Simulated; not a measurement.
# CsHgF3, PBE: a self-consistent calculation at fixed positions

Program: an electronic-structure code (development build), plane waves with its own PAW datasets. The cell is strained, with displaced atoms. It was generated, and needn't be a real material.

## Input

Lengths are in Å, energies in eV and positions fractional. Keys for the starting density, mixing and convergence are left out.

```yaml
crystal:
  lattice:
    - [4.670775, -0.059137, -0.040423]
    - [-0.059137, 4.646224, -0.016074]
    - [-0.040423, -0.016074, 4.656839]
  atoms:
    - { symbol: Cs, position: [0.001519, 0.996526, 0.012915] }
    - { symbol: Hg, position: [0.475729, 0.498071, 0.492151] }
    - { symbol: F, position: [0.998343, 0.480627, 0.460701] }
    - { symbol: F, position: [0.480155, 0.009969, 0.491777] }
    - { symbol: F, position: [0.485543, 0.493599, 0.998963] }
kpoints:
  mp_grid: { grid: [4, 4, 4], shift: [0.5, 0.5, 0.5] }
magnetization:
  spin_polarized: false
scf:
  occupations: { method: fermi_dirac }
  lower_state_search: "off"
hamiltonian:
  pseudopotentials: { kind: paw }
  xc: pbe
basis:
  ecutwfc: 420
```

## Result

- Free energy: -21910.8266 eV per cell, -4382.1653 eV per atom (its zero depends on the PAW datasets)
- Energy extrapolated to zero smearing: -21910.8266 eV per cell
- Valence electrons: 50
- k-points at the start of the run: 32
- Spin: not polarised

Electrons near each atom are the smooth valence density's integral over a sphere (radii in Å: Cs 1.40, Hg 1.40, F 0.96). The spheres may overlap, only waves up to 11 Å⁻¹ are summed, and the values aren't ionic charges.

| Atom | Electrons |
|---|---|
| Cs 1 | 6.69 |
| Hg 2 | 18.35 |
| F 3 | 6.65 |
| F 4 | 6.65 |
| F 5 | 6.64 |

Long-wave Fourier components of the smooth valence density, as the integral over the cell of the density times exp(-iG·r), in electrons:

| h k l | d, Å | Re | Im |
|---|---|---|---|
| 1 0 0 | 4.669 | -16.7 | -3.80 |
| 0 0 1 | 4.656 | -16.7 | -3.10 |
| 0 1 0 | 4.645 | -16.9 | -1.52 |
| 1 -1 0 | 3.336 | 11.3 | 1.63 |
| 1 0 -1 | 3.326 | 11.3 | 2.94 |
| 0 1 -1 | 3.300 | 11.1 | -0.39 |
| 0 1 1 | 3.277 | 10.7 | 2.47 |
| 1 0 1 | 3.269 | 10.9 | 1.32 |
| 1 1 0 | 3.252 | 10.8 | 1.84 |
| 1 -1 -1 | 2.721 | 6.17 | -1.83 |
| 1 -1 1 | 2.702 | 6.44 | -0.19 |
| 1 1 -1 | 2.688 | 6.42 | -0.98 |
| 1 1 1 | 2.645 | 6.13 | 0.66 |
| 2 0 0 | 2.335 | 24.4 | 4.98 |

This state isn't known to be the ground state.
